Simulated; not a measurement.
# Rh4Se8, PBE: a self-consistent calculation at fixed positions

Program: an electronic-structure code (development build), plane waves with its own PAW datasets. The cell is a known structure type with other elements put in, then strained and with its atoms displaced. It was generated, and needn't be a real material.

## Input

Lengths are in Å, energies in eV and positions fractional. Keys for the starting density, mixing and convergence are left out.

```yaml
crystal:
  lattice:
    - [5.933974, -0.093136, 0.108174]
    - [-0.093136, 5.840091, -0.109593]
    - [0.108174, -0.109593, 5.868901]
  atoms:
    - { symbol: Rh, position: [0.985561, 0.99327, 0.998258] }
    - { symbol: Rh, position: [0.479827, 0.984267, 0.512393] }
    - { symbol: Rh, position: [0.504921, 0.516691, 0.019511] }
    - { symbol: Rh, position: [0.005679, 0.505753, 0.503802] }
    - { symbol: Se, position: [0.388483, 0.37082, 0.379064] }
    - { symbol: Se, position: [0.113933, 0.622846, 0.887254] }
    - { symbol: Se, position: [0.883187, 0.110666, 0.614415] }
    - { symbol: Se, position: [0.636739, 0.885868, 0.116924] }
    - { symbol: Se, position: [0.618907, 0.646492, 0.605685] }
    - { symbol: Se, position: [0.882575, 0.392511, 0.11863] }
    - { symbol: Se, position: [0.114471, 0.878293, 0.384242] }
    - { symbol: Se, position: [0.381639, 0.109116, 0.865609] }
kpoints:
  mp_grid: { grid: [3, 3, 3], shift: [0.0, 0.5, 0.5] }
magnetization:
  spin_polarized: false
scf:
  occupations: { method: fermi_dirac }
  lower_state_search: "off"
hamiltonian:
  pseudopotentials: { kind: paw }
  xc: pbe
basis:
  ecutwfc: 420
```

## Result

- Free energy: -69366.5815 eV per cell, -5780.5485 eV per atom (its zero depends on the PAW datasets)
- Energy extrapolated to zero smearing: -69366.4562 eV per cell
- Valence electrons: 196
- k-points at the start of the run: 14
- Spin: not polarised

Electrons near each atom are the smooth valence density's integral over a sphere (radii in Å: Rh 1.40, Se 1.40). The spheres may overlap, only waves up to 11 Å⁻¹ are summed, and the values aren't ionic charges.

| Atom | Electrons |
|---|---|
| Rh 1 | 16.71 |
| Rh 2 | 16.86 |
| Rh 3 | 16.55 |
| Rh 4 | 16.61 |
| Se 5 | 15.26 |
| Se 6 | 15.32 |
| Se 7 | 15.25 |
| Se 8 | 15.45 |
| Se 9 | 15.32 |
| Se 10 | 15.29 |
| Se 11 | 15.38 |
| Se 12 | 15.32 |

Long-wave Fourier components of the smooth valence density, as its integral over the cell times exp(-iG·r), in electrons:

| h k l | d, Å | Re | Im |
|---|---|---|---|
| 1 0 0 | 5.929 | 1.46 | 1.40 |
| 0 0 1 | 5.863 | -1.62 | -0.54 |
| 0 1 0 | 5.835 | 3.19 | 7.29 |
| 1 0 1 | 4.245 | 4.06 | 4.44 |
| 1 -1 0 | 4.224 | 0.95 | 0.58 |
| 0 1 -1 | 4.214 | -1.21 | -5.70 |
| 1 1 0 | 4.096 | -3.31 | 0.24 |
| 1 0 -1 | 4.096 | -0.30 | 3.80 |
| 0 1 1 | 4.062 | -2.89 | 5.96 |
| 1 -1 1 | 3.515 | 8.57 | -2.95 |
| 1 1 -1 | 3.360 | 9.47 | 6.88 |
| 1 1 1 | 3.357 | 12.3 | -1.21 |
| 1 -1 -1 | 3.346 | 9.87 | 4.95 |
| 2 0 0 | 2.964 | 48.9 | 3.26 |

This state isn't known to be the ground state.
